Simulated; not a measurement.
# Hg8Se8Cu8Cl8, PBE: a self-consistent calculation at fixed positions

Program: an electronic-structure code (development build), plane waves with its own PAW datasets. The cell is disordered. It was generated, and needn't be a real material.

## Input

Lengths are in Å, energies in eV and positions fractional. Keys for the starting density, mixing and convergence are left out.

```yaml
crystal:
  lattice:
    - [9.597116, -0.939049, -0.097923]
    - [-0.997083, 7.778444, -1.112865]
    - [-0.898798, -0.489525, 10.659271]
  atoms:
    - { symbol: Hg, position: [0.10004, 0.841638, 0.075626] }
    - { symbol: Hg, position: [0.893587, 0.013279, 0.501942] }
    - { symbol: Hg, position: [0.553104, 0.40345, 0.963067] }
    - { symbol: Hg, position: [0.06644, 0.224716, 0.064559] }
    - { symbol: Hg, position: [0.478995, 0.16849, 0.67125] }
    - { symbol: Hg, position: [0.544926, 0.837595, 0.163767] }
    - { symbol: Hg, position: [0.744968, 0.139239, 0.836165] }
    - { symbol: Hg, position: [0.296449, 0.574662, 0.987039] }
    - { symbol: Se, position: [0.59105, 0.036172, 0.432439] }
    - { symbol: Se, position: [0.466899, 0.784494, 0.584044] }
    - { symbol: Se, position: [0.036759, 0.795943, 0.791708] }
    - { symbol: Se, position: [0.868052, 0.516098, 0.055082] }
    - { symbol: Se, position: [0.189382, 0.863713, 0.353169] }
    - { symbol: Se, position: [0.661653, 0.693773, 0.380463] }
    - { symbol: Se, position: [0.387429, 0.504683, 0.726416] }
    - { symbol: Se, position: [0.803363, 0.365048, 0.530581] }
    - { symbol: Cu, position: [0.007734, 0.422371, 0.822263] }
    - { symbol: Cu, position: [0.116667, 0.533769, 0.582941] }
    - { symbol: Cu, position: [0.796957, 0.823437, 0.947816] }
    - { symbol: Cu, position: [0.756488, 0.169855, 0.12795] }
    - { symbol: Cu, position: [0.382528, 0.11491, 0.086889] }
    - { symbol: Cu, position: [0.232424, 0.193797, 0.832145] }
    - { symbol: Cu, position: [0.486596, 0.368367, 0.448373] }
    - { symbol: Cu, position: [0.486331, 0.868546, 0.881943] }
    - { symbol: Cl, position: [0.750422, 0.764164, 0.642206] }
    - { symbol: Cl, position: [0.948868, 0.57308, 0.359896] }
    - { symbol: Cl, position: [0.213598, 0.908896, 0.61748] }
    - { symbol: Cl, position: [0.19044, 0.187304, 0.517252] }
    - { symbol: Cl, position: [0.706315, 0.489763, 0.757262] }
    - { symbol: Cl, position: [0.282013, 0.560851, 0.377343] }
    - { symbol: Cl, position: [0.441565, 0.480896, 0.199428] }
    - { symbol: Cl, position: [0.878505, 0.815191, 0.239735] }
kpoints:
  mp_grid: { grid: [2, 3, 2], shift: [0.0, 0.5, 0.5] }
magnetization:
  spin_polarized: false
scf:
  occupations: { method: fermi_dirac }
  lower_state_search: "off"
hamiltonian:
  pseudopotentials: { kind: paw }
  xc: pbe
basis:
  ecutwfc: 420
```

## Result

- Free energy: -215881.6845 eV per cell, -6746.3026 eV per atom (its zero depends on the PAW datasets)
- Energy extrapolated to zero smearing: -215881.3615 eV per cell
- Valence electrons: 496
- k-points at the start of the run: 6
- Spin: not polarised

Electrons near each atom are the smooth valence density's integral over a sphere (radii in Å: Hg 1.40, Se 1.40, Cu 1.40, Cl 1.28). The spheres may overlap, only waves up to 11 Å⁻¹ are summed, and the values aren't ionic charges.

| Atom | Electrons |
|---|---|
| Hg 1 | 18.44 |
| Hg 2 | 18.40 |
| Hg 3 | 18.45 |
| Hg 4 | 18.43 |
| Hg 5 | 18.48 |
| Hg 6 | 18.46 |
| Hg 7 | 18.47 |
| Hg 8 | 18.49 |
| Se 9 | 14.68 |
| Se 10 | 14.59 |
| Se 11 | 14.66 |
| Se 12 | 14.71 |
| Se 13 | 14.56 |
| Se 14 | 14.66 |
| Se 15 | 14.70 |
| Se 16 | 14.59 |
| Cu 17 | 17.93 |
| Cu 18 | 17.89 |
| Cu 19 | 17.93 |
| Cu 20 | 17.90 |
| Cu 21 | 17.92 |
| Cu 22 | 17.96 |
| Cu 23 | 17.90 |
| Cu 24 | 17.95 |
| Cl 25 | 6.09 |
| Cl 26 | 6.07 |
| Cl 27 | 6.13 |
| Cl 28 | 6.11 |
| Cl 29 | 6.15 |
| Cl 30 | 6.11 |
| Cl 31 | 6.15 |
| Cl 32 | 6.13 |

Long-wave Fourier components of the smooth valence density, as its integral over the cell times exp(-iG·r), in electrons:

| h k l | d, Å | Re | Im |
|---|---|---|---|
| 0 0 1 | 10.451 | 38.7 | 39.1 |
| 1 0 0 | 9.325 | -29.2 | 6.04 |
| 0 1 0 | 7.572 | 6.79 | 0.86 |
| 1 0 -1 | 7.468 | -1.50 | -8.42 |
| 0 1 -1 | 6.811 | -19.3 | 14.7 |
| 1 -1 0 | 6.719 | -14.6 | 8.15 |
| 1 0 1 | 6.540 | 31.1 | -1.78 |
| 1 -1 1 | 5.873 | -1.89 | -6.66 |
| 0 1 1 | 5.622 | 31.6 | -30.0 |
| 1 -1 -1 | 5.453 | 12.6 | 9.55 |
| 1 1 0 | 5.291 | -6.26 | 28.3 |
| 0 0 2 | 5.226 | 70.0 | -1.27 |
| 1 1 -1 | 5.190 | 4.69 | 3.97 |
| 1 0 -2 | 4.841 | 19.2 | 18.3 |

This state isn't known to be the ground state.
